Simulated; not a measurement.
# CsF6Sb, Hartree-Fock: a self-consistent calculation at fixed positions

Program: an electronic-structure code (development build), plane waves with its own PAW datasets. The cell is a crystal's, with a point defect. It was generated, and needn't be a real material. It carries a charge of -2 e.

## Input

Lengths are in Å, energies in eV and positions fractional. Keys for the starting density, mixing and convergence are left out.

```yaml
crystal:
  lattice:
    - [3.921155, 2.277106, 2.617793]
    - [-3.958319, 2.281771, 2.667264]
    - [-0.014541, -4.533477, 2.621482]
  atoms:
    - { symbol: Cs, position: [0.505156, 0.515035, 0.492802] }
    - { symbol: F, position: [0.991977, 0.004203, 0.985701] }
    - { symbol: F, position: [0.198897, 0.285414, 0.908587] }
    - { symbol: F, position: [0.917011, 0.195063, 0.286068] }
    - { symbol: F, position: [0.286184, 0.910235, 0.196978] }
    - { symbol: F, position: [0.796639, 0.694942, 0.073863] }
    - { symbol: F, position: [0.06707, 0.809522, 0.71487] }
    - { symbol: Sb, position: [0.733157, 0.082571, 0.80549] }
kpoints:
  mp_grid: { grid: [2, 2, 2], shift: [0, 0, 0] }
magnetization:
  spin_polarized: false
scf:
  occupations: { method: fermi_dirac }
hamiltonian:
  pseudopotentials: { kind: paw }
  xc: hf
total_charge: -2
basis:
  ecutwfc: 420
```

## Result

The hybrid ran on the mesh above. Its free energy and density were then corrected to a 4×4×4 mesh, by adding the change that a PBE run showed between the two meshes.

- Free energy: -16802.9720 eV per cell, -2100.3715 eV per atom (its zero depends on the PAW datasets)
- Valence electrons: 68
- k-points at the start of the run: 8
- Spin: not polarised

Electrons near each atom are the smooth valence density's integral over a sphere (radii in Å: Cs 1.40, F 0.96, Sb 1.40). The spheres may overlap, only waves up to 11 Å⁻¹ are summed, and the values aren't ionic charges.

| Atom | Electrons |
|---|---|
| Cs 1 | 6.75 |
| F 2 | 7.16 |
| F 3 | 6.84 |
| F 4 | 6.83 |
| F 5 | 6.82 |
| F 6 | 6.82 |
| F 7 | 6.86 |
| Sb 8 | 13.37 |

Long-wave Fourier components of the smooth valence density, as the integral over the cell of the density times exp(-iG·r), in electrons:

| h k l | d, Å | Re | Im |
|---|---|---|---|
| 0 1 0 | 5.203 | 17.4 | -1.96 |
| 0 0 1 | 5.145 | 15.4 | 5.39 |
| 1 0 0 | 5.143 | 13.9 | 5.97 |
| 1 -1 0 | 3.939 | 9.10 | 3.85 |
| 0 1 -1 | 3.937 | 8.59 | -5.30 |
| 1 0 -1 | 3.933 | 14.4 | 0.23 |
| 0 1 1 | 3.432 | 12.3 | 3.12 |
| 1 1 0 | 3.429 | 12.1 | 2.12 |
| 1 0 1 | 3.400 | 6.15 | 3.11 |
| 1 -1 -1 | 3.139 | 10.5 | 0.22 |
| 1 1 -1 | 3.136 | 12.8 | -0.38 |
| 1 -1 1 | 3.117 | 5.47 | 1.73 |
| 1 1 1 | 2.635 | -24.6 | 1.48 |
| 0 2 0 | 2.601 | -3.07 | -3.71 |

This state isn't known to be the ground state.
